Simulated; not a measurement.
# Se6Cl2Os2Bi4, a composed functional: a self-consistent calculation at fixed positions

Program: an electronic-structure code (development build), plane waves with its own PAW datasets. The cell is a known structure type with other elements put in, at an estimated volume. It was generated, and needn't be a real material.

## Input

Lengths are in Å, energies in eV and positions fractional. Keys for the starting density, mixing and convergence are left out.

```yaml
crystal:
  lattice:
    - [7.99448116, 0.0, 0.0]
    - [0.0, 4.11735061, 0.0]
    - [-2.73292006, 0.0, 10.82420088]
  atoms:
    - { symbol: Se, position: [0.04734, 0.25, 0.1522] }
    - { symbol: Se, position: [0.95266, 0.75, 0.8478] }
    - { symbol: Se, position: [0.20156, 0.25, 0.66381] }
    - { symbol: Se, position: [0.79844, 0.75, 0.33619] }
    - { symbol: Cl, position: [0.5955, 0.25, 0.8998] }
    - { symbol: Cl, position: [0.4045, 0.75, 0.1002] }
    - { symbol: Os, position: [0.04709, 0.25, 0.41366] }
    - { symbol: Os, position: [0.95291, 0.75, 0.58634] }
    - { symbol: Se, position: [0.69322, 0.25, 0.587] }
    - { symbol: Se, position: [0.30678, 0.75, 0.413] }
    - { symbol: Bi, position: [0.53023, 0.25, 0.3434] }
    - { symbol: Bi, position: [0.46977, 0.75, 0.6566] }
    - { symbol: Bi, position: [0.18924, 0.25, 0.93262] }
    - { symbol: Bi, position: [0.81076, 0.75, 0.06738] }
kpoints:
  mp_grid: { grid: [3, 5, 2], shift: [0.5, 0.5, 0.0] }
magnetization:
  spin_polarized: false
scf:
  occupations: { method: cold, width: 0.0304 }
  lower_state_search: "off"
hamiltonian:
  pseudopotentials: { kind: paw }
  xc: { exchange: r2scan, correlation: pbe }
basis:
  ecutwfc: 500
```

## Result

- Free energy: -107460.3802 eV per cell, -7675.7414 eV per atom (its zero depends on the PAW datasets)
- Energy extrapolated to zero smearing: -107460.3795 eV per cell
- Valence electrons: 202
- k-points at the start of the run: 12
- Spin: not polarised

Electrons near each atom are the smooth valence density's integral over a sphere (radii in Å: Se 1.40, Cl 1.28, Os 1.40, Bi 1.40). The spheres may overlap, only waves up to 11 Å⁻¹ are summed, and the values aren't ionic charges.

| Atom | Electrons |
|---|---|
| Se 1 | 15.01 |
| Se 2 | 15.01 |
| Se 3 | 14.98 |
| Se 4 | 14.98 |
| Cl 5 | 6.21 |
| Cl 6 | 6.21 |
| Os 7 | 14.35 |
| Os 8 | 14.35 |
| Se 9 | 15.01 |
| Se 10 | 15.01 |
| Bi 11 | 12.64 |
| Bi 12 | 12.64 |
| Bi 13 | 12.58 |
| Bi 14 | 12.58 |

Long-wave Fourier components of the smooth valence density, as its integral over the cell times exp(-iG·r), in electrons:

| h k l | d, Å | Re | Im |
|---|---|---|---|
| 0 0 1 | 10.824 | -29.8 | 0.00 |
| 1 0 0 | 7.751 | 28.3 | 0.00 |
| 1 0 -1 | 7.190 | 3.49 | 0.00 |
| 1 0 1 | 5.678 | 18.7 | 0.00 |
| 0 0 2 | 5.412 | 12.8 | 0.00 |
| 1 0 -2 | 5.056 | 1.40 | 0.00 |
| 1 0 2 | 4.001 | 8.41 | 0.00 |
| 2 0 -1 | 3.970 | -5.31 | 0.00 |
| 2 0 0 | 3.876 | 7.40 | 0.00 |
| 0 1 1 | 3.848 | -0.35 | 0.00 |
| 0 1 -1 | 3.848 | 0.35 | 0.00 |
| 1 1 0 | 3.636 | -22.5 | 0.00 |
| 1 -1 0 | 3.636 | 22.5 | 0.00 |
| 1 0 -3 | 3.628 | -11.1 | 0.00 |

This state isn't known to be the ground state.
